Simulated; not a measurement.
# Ga, a composed functional: a self-consistent calculation at fixed positions

Program: an electronic-structure code (development build), plane waves with its own PAW datasets. The system is an isolated atom, molecule or cluster in a periodic box.

## Input

Lengths are in Å, energies in eV and positions fractional. Keys for the starting density, mixing and convergence are left out.

```yaml
crystal:
  lattice:
    - [9.034112, 0.0, 0.0]
    - [0.0, 8.296869, 0.0]
    - [0.0, 0.0, 10.525765]
  atoms:
    - { symbol: Ga, position: [0.904991, 0.885255, 0.32387] }
kpoints:
  mp_grid: { grid: [1, 1, 1], shift: [0.0, 0.0, 0.0] }
magnetization:
  spin_polarized: false
scf:
  occupations: { method: cold, width: 0.0567 }
  lower_state_search: "off"
hamiltonian:
  pseudopotentials: { kind: paw }
  xc: { exchange: r2scan, correlation: pbe }
basis:
  ecutwfc: 500
```

## Result

- Free energy: -3786.0915 eV per cell, -3786.0915 eV per atom (its zero depends on the PAW datasets)
- Energy extrapolated to zero smearing: -3786.0853 eV per cell
- Valence electrons: 13
- k-points at the start of the run: 1
- Spin: not polarised

Electrons near each atom are the smooth valence density's integral over a sphere (radii in Å: Ga 1.40). The spheres may overlap, only waves up to 11 Å⁻¹ are summed, and the values aren't ionic charges.

| Atom | Electrons |
|---|---|
| Ga 1 | 11.48 |

Long-wave Fourier components of the smooth valence density, as its integral over the cell times exp(-iG·r), in electrons:

| h k l | d, Å | Re | Im |
|---|---|---|---|
| 0 0 1 | 10.526 | -5.51 | -11.0 |
| 1 0 0 | 9.034 | 10.2 | 6.96 |
| 0 1 0 | 8.297 | 9.21 | 8.10 |
| 1 0 1 | 6.855 | 1.56 | -11.7 |
| 1 0 -1 | 6.855 | -10.3 | 5.75 |
| 0 1 1 | 6.516 | 2.97 | -11.3 |
| 0 1 -1 | 6.516 | -10.8 | 4.40 |
| 1 1 0 | 6.111 | 2.94 | 11.4 |
| 1 -1 0 | 6.111 | 11.6 | -1.45 |
| 1 1 1 | 5.285 | 8.48 | -7.39 |
| 1 1 -1 | 5.285 | -11.0 | -2.36 |
| 1 -1 1 | 5.285 | -6.24 | -9.35 |
| 1 -1 -1 | 5.285 | -3.75 | 10.6 |
| 0 0 2 | 5.263 | -6.47 | 8.64 |

This state isn't known to be the ground state.
